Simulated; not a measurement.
# Si4Ir4Gd2, a composed functional: a self-consistent calculation at fixed positions

Program: an electronic-structure code (development build), plane waves with its own PAW datasets. The cell is a known structure type with other elements put in, then strained and with its atoms displaced. It was generated, and needn't be a real material.

## Input

Lengths are in Å, energies in eV and positions fractional. Keys for the starting density, mixing and convergence are left out.

```yaml
crystal:
  lattice:
    - [0.271676, 4.839672, 3.254556]
    - [-0.215526, -4.665312, 2.977165]
    - [5.525712, 0.195738, -3.063987]
  atoms:
    - { symbol: Si, position: [0.699168, 0.799253, 0.25511] }
    - { symbol: Si, position: [0.051612, 0.438837, 0.247302] }
    - { symbol: Si, position: [0.309386, 0.198826, 0.748297] }
    - { symbol: Si, position: [0.94807, 0.560603, 0.750325] }
    - { symbol: Ir, position: [0.752749, 0.497057, 0.990536] }
    - { symbol: Ir, position: [0.997022, 0.729923, 0.495448] }
    - { symbol: Ir, position: [0.253699, 0.508838, 0.999967] }
    - { symbol: Ir, position: [0.991548, 0.243868, 0.485504] }
    - { symbol: Gd, position: [0.371072, 0.124278, 0.243705] }
    - { symbol: Gd, position: [0.620458, 0.866768, 0.747061] }
kpoints:
  mp_grid: { grid: [4, 4, 3], shift: [0.5, 0.0, 0.5] }
magnetization:
  spin_polarized: false
scf:
  occupations: { method: fermi_dirac, width: 0.1416 }
  lower_state_search: "off"
hamiltonian:
  pseudopotentials: { kind: paw }
  xc:
    exchange: { pbe: { weight: 1.0, kappa: 0.688, mu: 0.216 } }
    correlation: lyp
basis:
  ecutwfc: 420
```

## Result

- Free energy: -68809.8719 eV per cell, -6880.9872 eV per atom (its zero depends on the PAW datasets)
- Energy extrapolated to zero smearing: -68808.5751 eV per cell
- Valence electrons: 120
- k-points at the start of the run: 24
- Spin: not polarised

Electrons near each atom are the smooth valence density's integral over a sphere (radii in Å: Si 1.40, Ir 1.40, Gd 1.40). The spheres may overlap, only waves up to 11 Å⁻¹ are summed, and the values aren't ionic charges.

| Atom | Electrons |
|---|---|
| Si 1 | 5.00 |
| Si 2 | 5.35 |
| Si 3 | 4.72 |
| Si 4 | 5.26 |
| Ir 5 | 16.80 |
| Ir 6 | 16.94 |
| Ir 7 | 16.75 |
| Ir 8 | 16.90 |
| Gd 9 | 15.92 |
| Gd 10 | 15.91 |

Long-wave Fourier components of the smooth valence density, as its integral over the cell times exp(-iG·r), in electrons:

| h k l | d, Å | Re | Im |
|---|---|---|---|
| 0 0 1 | 5.532 | 0.30 | -0.86 |
| 1 0 0 | 4.943 | 10.4 | 0.52 |
| 1 -1 0 | 4.729 | -1.85 | -0.04 |
| 0 1 -1 | 4.686 | -7.36 | 1.26 |
| 1 0 -1 | 4.682 | -9.69 | 0.63 |
| 0 1 0 | 4.536 | -11.7 | 0.94 |
| 1 -1 1 | 3.789 | -18.1 | -0.76 |
| 1 -1 -1 | 3.427 | 18.6 | -0.67 |
| 1 0 1 | 3.137 | -35.5 | -3.01 |
| 1 1 -1 | 3.112 | 0.86 | 0.02 |
| 0 1 -2 | 3.045 | -35.4 | 2.08 |
| 1 0 -2 | 2.940 | 34.5 | -2.21 |
| 0 1 1 | 2.923 | -32.9 | -1.08 |
| 2 -1 0 | 2.854 | 0.43 | -0.67 |

This state isn't known to be the ground state.
